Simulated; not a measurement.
# K2Se4Nb2, PBE: a self-consistent calculation at fixed positions

Program: an electronic-structure code (development build), plane waves with its own PAW datasets. The cell is strained, with displaced atoms. It was generated, and needn't be a real material.

## Input

Lengths are in Å, energies in eV and positions fractional. Keys for the starting density, mixing and convergence are left out.

```yaml
crystal:
  lattice:
    - [3.341729, -0.002097, 0.002475]
    - [-1.672681, 2.90077, -0.001645]
    - [0.012119, -0.002306, 16.399631]
  atoms:
    - { symbol: K, position: [0.004817, 0.016881, 0.003038] }
    - { symbol: K, position: [0.017115, 0.00689, 0.496424] }
    - { symbol: Se, position: [0.310255, 0.650127, 0.145076] }
    - { symbol: Se, position: [0.724128, 0.34717, 0.650061] }
    - { symbol: Se, position: [0.32411, 0.65879, 0.346763] }
    - { symbol: Se, position: [0.66133, 0.346986, 0.84598] }
    - { symbol: Nb, position: [0.994196, 0.998752, 0.251274] }
    - { symbol: Nb, position: [0.00155, 0.993554, 0.749676] }
kpoints:
  mp_grid: { grid: [6, 6, 2], shift: [0.0, 0.0, 0.5] }
magnetization:
  spin_polarized: false
scf:
  occupations: { method: fermi_dirac }
  lower_state_search: "off"
hamiltonian:
  pseudopotentials: { kind: paw }
  xc: pbe
basis:
  ecutwfc: 420
```

## Result

- Free energy: -34062.8233 eV per cell, -4257.8529 eV per atom (its zero depends on the PAW datasets)
- Energy extrapolated to zero smearing: -34062.8195 eV per cell
- Valence electrons: 108
- k-points at the start of the run: 36
- Spin: not polarised

Electrons near each atom are the smooth valence density's integral over a sphere (radii in Å: K 1.40, Se 1.40, Nb 1.40). The spheres may overlap, only waves up to 11 Å⁻¹ are summed, and the values aren't ionic charges.

| Atom | Electrons |
|---|---|
| K 1 | 7.95 |
| K 2 | 7.94 |
| Se 3 | 15.28 |
| Se 4 | 15.36 |
| Se 5 | 15.43 |
| Se 6 | 15.40 |
| Nb 7 | 11.64 |
| Nb 8 | 11.73 |

Long-wave Fourier components of the smooth valence density, as its integral over the cell times exp(-iG·r), in electrons:

| h k l | d, Å | Re | Im |
|---|---|---|---|
| 0 0 1 | 16.400 | 0.21 | -0.01 |
| 0 0 2 | 8.200 | -26.6 | -0.53 |
| 0 0 3 | 5.466 | 0.73 | -2.33 |
| 0 0 4 | 4.100 | -10.8 | -3.30 |
| 0 0 5 | 3.280 | -1.89 | -1.20 |
| 0 1 0 | 2.900 | -1.44 | -0.31 |
| 1 -1 0 | 2.897 | -0.12 | 0.86 |
| 1 0 0 | 2.894 | 6.74 | -0.36 |
| 0 1 -1 | 2.856 | -28.4 | 0.50 |
| 0 1 1 | 2.855 | 27.4 | -0.45 |
| 1 -1 1 | 2.853 | 30.6 | -1.11 |
| 1 -1 -1 | 2.852 | -27.3 | 0.62 |
| 1 0 1 | 2.850 | -32.9 | -0.46 |
| 1 0 -1 | 2.849 | 29.1 | -2.09 |

This state isn't known to be the ground state.
